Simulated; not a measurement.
# YPb3, r2SCAN: a self-consistent calculation at fixed positions

Program: an electronic-structure code (development build), plane waves with its own PAW datasets. The cell is a known structure type with other elements put in, at an estimated volume. It was generated, and needn't be a real material.

## Input

Lengths are in Å, energies in eV and positions fractional. Keys for the starting density, mixing and convergence are left out.

```yaml
crystal:
  lattice:
    - [4.939471, 0.0, 0.0]
    - [0.0, 4.939471, 0.0]
    - [0.0, 0.0, 4.939471]
  atoms:
    - { symbol: "Y", position: [0.0, 0.0, 0.0] }
    - { symbol: Pb, position: [0.0, 0.5, 0.5] }
    - { symbol: Pb, position: [0.5, 0.0, 0.5] }
    - { symbol: Pb, position: [0.5, 0.5, 0.0] }
kpoints:
  mp_grid: { grid: [4, 4, 4], shift: [0.5, 0.5, 0.5] }
magnetization:
  spin_polarized: false
scf:
  occupations: { method: fermi_dirac }
  lower_state_search: "off"
hamiltonian:
  pseudopotentials: { kind: paw }
  xc: r2scan
basis:
  ecutwfc: 500
```

## Result

- Free energy: -39623.8151 eV per cell, -9905.9538 eV per atom (its zero depends on the PAW datasets)
- Energy extrapolated to zero smearing: -39623.7704 eV per cell
- Valence electrons: 53
- k-points at the start of the run: 4
- Spin: not polarised

Electrons near each atom are the smooth valence density's integral over a sphere (radii in Å: Y 1.40, Pb 1.40). The spheres may overlap, only waves up to 11 Å⁻¹ are summed, and the values aren't ionic charges.

| Atom | Electrons |
|---|---|
| Y 1 | 8.71 |
| Pb 2 | 12.03 |
| Pb 3 | 12.03 |
| Pb 4 | 12.03 |

Long-wave Fourier components of the smooth valence density, as its integral over the cell times exp(-iG·r), in electrons:

| h k l | d, Å | Re | Im |
|---|---|---|---|
| 0 0 1 | 4.939 | -2.94 | 0.00 |
| 0 1 0 | 4.939 | -2.94 | 0.00 |
| 1 0 0 | 4.939 | -2.94 | 0.00 |
| 0 1 1 | 3.493 | -2.68 | 0.00 |
| 0 1 -1 | 3.493 | -2.68 | 0.00 |
| 1 0 1 | 3.493 | -2.68 | 0.00 |
| 1 0 -1 | 3.493 | -2.68 | 0.00 |
| 1 1 0 | 3.493 | -2.68 | 0.00 |
| 1 -1 0 | 3.493 | -2.68 | 0.00 |
| 1 1 1 | 2.852 | 26.1 | 0.00 |
| 1 1 -1 | 2.852 | 26.1 | 0.00 |
| 1 -1 1 | 2.852 | 26.1 | 0.00 |
| 1 -1 -1 | 2.852 | 26.1 | 0.00 |
| 0 0 2 | 2.470 | 21.7 | 0.00 |

This state isn't known to be the ground state.
